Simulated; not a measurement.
# Ni2K4O4, a composed functional: a self-consistent calculation at fixed positions

Program: an electronic-structure code (development build), plane waves with its own PAW datasets. The cell is a known structure type with other elements put in, then strained and with its atoms displaced. It was generated, and needn't be a real material.

## Input

Lengths are in Å, energies in eV and positions fractional. Keys for the starting density, mixing and convergence are left out.

```yaml
crystal:
  lattice:
    - [3.230591, -0.021904, 0.046142]
    - [1.654676, -5.744265, 0.089121]
    - [-0.13548, 0.107868, -9.147743]
  atoms:
    - { symbol: Ni, position: [0.124784, 0.771922, 0.990918] }
    - { symbol: Ni, position: [0.828695, 0.242506, 0.497593] }
    - { symbol: K, position: [0.402873, 0.219901, 0.158628] }
    - { symbol: K, position: [0.63674, 0.776565, 0.65188] }
    - { symbol: K, position: [0.132727, 0.699784, 0.323732] }
    - { symbol: K, position: [0.841554, 0.290488, 0.832734] }
    - { symbol: O, position: [0.498593, 0.038883, 0.422481] }
    - { symbol: O, position: [0.495323, 0.948015, 0.927542] }
    - { symbol: O, position: [0.310747, 0.480609, 0.598515] }
    - { symbol: O, position: [0.690874, 0.564628, 0.104065] }
kpoints:
  mp_grid: { grid: [6, 3, 2], shift: [0.5, 0.0, 0.0] }
magnetization:
  spin_polarized: false
scf:
  occupations: { method: fermi_dirac }
  lower_state_search: "off"
hamiltonian:
  pseudopotentials: { kind: paw }
  xc: { exchange: slater, correlation: pbe }
basis:
  ecutwfc: 420
```

## Result

- Free energy: -19575.7892 eV per cell, -1957.5789 eV per atom (its zero depends on the PAW datasets)
- Energy extrapolated to zero smearing: -19575.6674 eV per cell
- Valence electrons: 96
- k-points at the start of the run: 18
- Spin: not polarised

Electrons near each atom are the smooth valence density's integral over a sphere (radii in Å: Ni 1.38, K 1.40, O 0.95). The spheres may overlap, only waves up to 11 Å⁻¹ are summed, and the values aren't ionic charges.

| Atom | Electrons |
|---|---|
| Ni 1 | 17.49 |
| Ni 2 | 17.39 |
| K 3 | 7.92 |
| K 4 | 7.99 |
| K 5 | 7.91 |
| K 6 | 7.87 |
| O 7 | 5.45 |
| O 8 | 5.49 |
| O 9 | 5.44 |
| O 10 | 5.41 |

Long-wave Fourier components of the smooth valence density, as its integral over the cell times exp(-iG·r), in electrons:

| h k l | d, Å | Re | Im |
|---|---|---|---|
| 0 0 1 | 9.143 | 0.03 | -0.03 |
| 0 1 0 | 5.732 | 1.46 | 1.81 |
| 0 1 -1 | 4.907 | 2.38 | 22.7 |
| 0 1 1 | 4.807 | 1.54 | 22.8 |
| 0 0 2 | 4.572 | 28.3 | -0.73 |
| 0 1 -2 | 3.615 | 6.03 | -12.0 |
| 0 1 2 | 3.534 | 6.95 | 12.6 |
| 1 1 0 | 3.119 | 13.5 | 3.33 |
| 1 0 0 | 3.098 | 2.35 | 3.69 |
| 0 0 3 | 3.048 | -0.41 | 3.27 |
| 1 1 -1 | 2.983 | -8.89 | 2.64 |
| 1 0 -1 | 2.953 | 9.35 | -15.5 |
| 1 1 1 | 2.922 | 6.11 | 5.84 |
| 1 0 1 | 2.915 | -3.97 | -14.0 |

This state isn't known to be the ground state.
